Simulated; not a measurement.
# Ta2S4Sn2, a composed functional: a self-consistent calculation at fixed positions

Program: an electronic-structure code (development build), plane waves with its own PAW datasets. The cell matches entry 1537225 of the Crystallography Open Database, at 1.003 times its volume per atom.

## Input

Lengths are in Å, energies in eV and positions fractional. Keys for the starting density, mixing and convergence are left out.

```yaml
crystal:
  lattice:
    - [1.654454, 2.865595, 0.0]
    - [-1.654454, 2.865595, 0.0]
    - [0.0, 0.0, 17.45142]
  atoms:
    - { symbol: Ta, position: [0.3333, 0.3334, 0.25] }
    - { symbol: Ta, position: [0.6666, 0.6667, 0.75] }
    - { symbol: S, position: [0.0, 0.0, 0.1606] }
    - { symbol: S, position: [0.0, 0.0, 0.6606] }
    - { symbol: S, position: [0.0, 0.0, 0.3394] }
    - { symbol: S, position: [0.0, 0.0, 0.8394] }
    - { symbol: Sn, position: [0.0, 0.0, 0.0] }
    - { symbol: Sn, position: [0.0, 0.0, 0.5] }
kpoints:
  mp_grid: { grid: [4, 4, 1], shift: [0, 0, 0] }
magnetization:
  spin_polarized: false
scf:
  occupations: { method: fermi_dirac }
hamiltonian:
  pseudopotentials: { kind: paw }
  xc: { preset: r2scan0, exx: 0.233 }
basis:
  ecutwfc: 500
```

## Result

The hybrid ran on the mesh above. Its free energy and density were then corrected to a 6×6×1 mesh, by adding the change that an r2SCAN run showed between the two meshes.

- Free energy: -35587.6441 eV per cell, -4448.4555 eV per atom (its zero depends on the PAW datasets)
- Valence electrons: 78
- k-points at the start of the run: 7
- Spin: not polarised

Electrons near each atom are the smooth valence density's integral over a sphere (radii in Å: Ta 1.40, S 1.32, Sn 1.40). The spheres may overlap, only waves up to 11 Å⁻¹ are summed, and the values aren't ionic charges.

| Atom | Electrons |
|---|---|
| Ta 1 | 11.33 |
| Ta 2 | 11.33 |
| S 3 | 5.58 |
| S 4 | 5.58 |
| S 5 | 5.58 |
| S 6 | 5.58 |
| Sn 7 | 12.06 |
| Sn 8 | 12.06 |

Long-wave Fourier components of the smooth valence density, as its integral over the cell times exp(-iG·r), in electrons:

| h k l | d, Å | Re | Im |
|---|---|---|---|
| 0 0 2 | 8.726 | -7.35 | 0.00 |
| 0 0 4 | 4.363 | 28.8 | 0.00 |
| 0 0 6 | 2.909 | 13.3 | 0.00 |
| 0 1 0 | 2.866 | 19.0 | 0.00 |
| 1 0 0 | 2.866 | 19.0 | 0.00 |
| 1 1 0 | 2.866 | 19.0 | 0.00 |
| 0 1 1 | 2.828 | -10.5 | 0.00 |
| 0 1 -1 | 2.828 | 10.5 | 0.00 |
| 1 0 1 | 2.828 | -10.5 | 0.00 |
| 1 0 -1 | 2.828 | 10.5 | 0.00 |
| 1 1 1 | 2.828 | 10.5 | 0.00 |
| 1 1 -1 | 2.828 | -10.5 | 0.00 |
| 0 1 2 | 2.723 | 16.8 | 0.00 |
| 0 1 -2 | 2.723 | 16.8 | 0.00 |

This state isn't known to be the ground state.
